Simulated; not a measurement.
# SiAs, PBE: a self-consistent calculation at fixed positions

Program: an electronic-structure code (development build), plane waves with its own PAW datasets. The cell is a known structure type with other elements put in, at an estimated volume. It was generated, and needn't be a real material.

## Input

Lengths are in Å, energies in eV and positions fractional. Keys for the starting density, mixing and convergence are left out.

```yaml
crystal:
  lattice:
    - [0.0, 2.602746, 2.602746]
    - [2.602746, 0.0, 2.602746]
    - [2.602746, 2.602746, 0.0]
  atoms:
    - { symbol: Si, position: [0.0, 0.0, 0.0] }
    - { symbol: As, position: [0.25, 0.25, 0.25] }
kpoints:
  mp_grid: { grid: [6, 6, 6], shift: [0.0, 0.0, 0.0] }
magnetization:
  spin_polarized: false
scf:
  occupations: { method: fermi_dirac }
  lower_state_search: "off"
hamiltonian:
  pseudopotentials: { kind: paw }
  xc: pbe
basis:
  ecutwfc: 420
```

## Result

- Free energy: -5490.6537 eV per cell, -2745.3268 eV per atom (its zero depends on the PAW datasets)
- Energy extrapolated to zero smearing: -5490.6323 eV per cell
- Valence electrons: 19
- k-points at the start of the run: 16
- Spin: not polarised

Electrons near each atom are the smooth valence density's integral over a sphere (radii in Å: Si 1.40, As 1.40). The spheres may overlap, only waves up to 11 Å⁻¹ are summed, and the values aren't ionic charges.

| Atom | Electrons |
|---|---|
| Si 1 | 3.95 |
| As 2 | 14.69 |

Long-wave Fourier components of the smooth valence density, as its integral over the cell times exp(-iG·r), in electrons:

| h k l | d, Å | Re | Im |
|---|---|---|---|
| 0 0 1 | 3.005 | 1.08 | -10.1 |
| 0 1 0 | 3.005 | 1.08 | -10.1 |
| 1 0 0 | 3.005 | 1.08 | -10.1 |
| 1 1 1 | 3.005 | 1.08 | 10.1 |
| 0 1 1 | 2.603 | -8.45 | 0.00 |
| 1 0 1 | 2.603 | -8.45 | 0.00 |
| 1 1 0 | 2.603 | -8.45 | 0.00 |
| 0 1 -1 | 1.840 | 6.48 | 0.00 |
| 1 0 -1 | 1.840 | 6.48 | 0.00 |
| 1 1 2 | 1.840 | 6.48 | 0.00 |
| 1 2 1 | 1.840 | 6.48 | 0.00 |
| 1 -1 0 | 1.840 | 6.48 | 0.00 |
| 2 1 1 | 1.840 | 6.48 | 0.00 |
| 0 1 2 | 1.569 | -0.23 | 5.33 |

This state isn't known to be the ground state.
